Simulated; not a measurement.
# Cr4Tm2, PBE +U: a self-consistent calculation at fixed positions

Program: an electronic-structure code (development build), plane waves with its own PAW datasets. The cell is a known structure type with other elements put in, at an estimated volume. It was generated, and needn't be a real material.

## Input

Lengths are in Å, energies in eV and positions fractional. Keys for the starting density, mixing and convergence are left out.

```yaml
crystal:
  lattice:
    - [-2.17401022, 3.43421458, 3.72792098]
    - [4.34802044, 0.0, 0.0]
    - [2.17401022, 3.43421458, -3.72792098]
  atoms:
    - { symbol: Cr, position: [0.2073, 0.1663, 0.8747], spin: 3.0 }
    - { symbol: Cr, position: [0.6253, 0.1663, 0.2927], spin: 3.0 }
    - { symbol: Cr, position: [0.7927, 0.8337, 0.1253], spin: 3.0 }
    - { symbol: Cr, position: [0.3747, 0.8337, 0.7073], spin: 3.0 }
    - { symbol: Tm, position: [0.7781, 0.5281, 0.7219], spin: 2.0 }
    - { symbol: Tm, position: [0.2219, 0.4719, 0.2781], spin: 2.0 }
kpoints:
  mp_grid: { grid: [4, 5, 4], shift: [0.5, 0.0, 0.5] }
magnetization:
  spin_polarized: true
scf:
  occupations: { method: fermi_dirac, width: 0.0855 }
hamiltonian:
  pseudopotentials: { kind: paw }
  xc: pbe
  hubbard:
    projectors: all-electron-ortho-atomic
    sites:
      - { species: Cr, l: d, u_eff: 3.11 }
      - { species: Tm, l: f, u_eff: 5.31 }
basis:
  ecutwfc: 420
```

## Result

- Free energy: -39322.9014 eV per cell, -6553.8169 eV per atom (its zero depends on the PAW datasets)
- Energy extrapolated to zero smearing: -39322.8695 eV per cell
- Valence electrons: 102
- k-points at the start of the run: 40 (the crystal's symmetry wasn't imposed)
- Spin: collinear
- Total spin moment of the cell: about 0.0 μB

Electrons near each atom are the smooth valence density's integral over a sphere (radii in Å: Cr 1.40, Tm 1.40). The spheres may overlap, only waves up to 11 Å⁻¹ are summed, and the values aren't ionic charges. The spin moments are the program's own, from other spheres that don't overlap.

| Atom | Electrons | Spin moment, μB |
|---|---|---|
| Cr 1 | 13.39 | -3.65 |
| Cr 2 | 13.39 | -3.65 |
| Cr 3 | 13.39 | 3.65 |
| Cr 4 | 13.39 | 3.65 |
| Tm 5 | 21.12 | 1.08 |
| Tm 6 | 21.12 | -1.08 |

Long-wave Fourier components of the smooth valence density, as its integral over the cell times exp(-iG·r), in electrons:

| h k l | d, Å | Re | Im |
|---|---|---|---|
| 0 0 1 | 5.052 | 3.61 | 0.00 |
| 1 0 0 | 5.052 | -3.61 | 0.00 |
| 0 1 0 | 3.756 | -13.5 | 0.00 |
| 1 -1 -1 | 3.756 | -13.5 | 0.00 |
| 1 0 -1 | 3.728 | 12.1 | 0.00 |
| 1 0 1 | 3.434 | 1.54 | 0.00 |
| 0 1 -1 | 2.617 | 17.6 | 0.00 |
| 1 1 0 | 2.617 | -17.6 | 0.00 |
| 1 -1 -2 | 2.617 | 17.6 | 0.00 |
| 2 -1 -1 | 2.617 | -17.6 | 0.00 |
| 0 1 2 | 2.534 | 42.6 | 0.00 |
| 1 1 1 | 2.534 | 42.6 | 0.00 |
| 1 -1 1 | 2.534 | 42.6 | 0.00 |
| 2 -1 0 | 2.534 | 42.6 | 0.00 |

This state isn't known to be the ground state. An open f shell has many self-consistent states, and a run often ends in a higher one.
